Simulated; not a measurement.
# Ga2N2, a composed functional: a self-consistent calculation at fixed positions

Program: an electronic-structure code (development build), plane waves with its own PAW datasets. The cell is strained, with displaced atoms. It was generated, and needn't be a real material.

## Input

Lengths are in Å, energies in eV and positions fractional. Keys for the starting density, mixing and convergence are left out.

```yaml
crystal:
  lattice:
    - [1.513648, 2.761205, -0.073717]
    - [-1.585241, 2.802539, -0.052951]
    - [-0.033734, -0.118805, 5.215405]
  atoms:
    - { symbol: Ga, position: [0.16746, 0.412934, 0.982721] }
    - { symbol: Ga, position: [0.64745, 0.682965, 0.51885] }
    - { symbol: "N", position: [0.324771, 0.361927, 0.405632] }
    - { symbol: "N", position: [0.629565, 0.687409, 0.850181] }
kpoints:
  mp_grid: { grid: [7, 7, 4], shift: [0.5, 0.0, 0.5] }
magnetization:
  spin_polarized: false
scf:
  occupations: { method: gaussian, width: 0.2534 }
  lower_state_search: "off"
hamiltonian:
  pseudopotentials: { kind: paw }
  xc:
    exchange: { pbe: { weight: 1.0, kappa: 0.558, mu: 0.2411 } }
    correlation: lyp
basis:
  ecutwfc: 420
```

## Result

- Free energy: -8343.0817 eV per cell, -2085.7704 eV per atom (its zero depends on the PAW datasets)
- Energy extrapolated to zero smearing: -8343.0817 eV per cell
- Valence electrons: 36
- k-points at the start of the run: 98
- Spin: not polarised

Electrons near each atom are the smooth valence density's integral over a sphere (radii in Å: Ga 1.40, N 1.02). The spheres may overlap, only waves up to 11 Å⁻¹ are summed, and the values aren't ionic charges.

| Atom | Electrons |
|---|---|
| Ga 1 | 13.22 |
| Ga 2 | 13.58 |
| N 3 | 5.01 |
| N 4 | 5.40 |

Long-wave Fourier components of the smooth valence density, as its integral over the cell times exp(-iG·r), in electrons:

| h k l | d, Å | Re | Im |
|---|---|---|---|
| 0 0 1 | 5.211 | -1.12 | 3.63 |
| 1 1 0 | 2.779 | -14.5 | -3.39 |
| 0 1 0 | 2.737 | -14.3 | 3.96 |
| 1 0 0 | 2.676 | -4.60 | -1.03 |
| 0 0 2 | 2.606 | 16.5 | 5.74 |
| 1 1 -1 | 2.500 | -7.10 | 8.73 |
| 0 1 -1 | 2.433 | 1.15 | -7.03 |
| 1 0 -1 | 2.414 | 11.7 | -8.87 |
| 0 1 1 | 2.413 | -6.43 | -9.01 |
| 1 1 1 | 2.407 | 1.11 | 5.50 |
| 1 0 1 | 2.348 | 5.40 | -10.8 |
| 1 1 -2 | 1.946 | -7.08 | 0.69 |
| 1 0 -2 | 1.899 | -3.29 | -1.20 |
| 0 1 -2 | 1.897 | -10.3 | 3.86 |

This state isn't known to be the ground state.
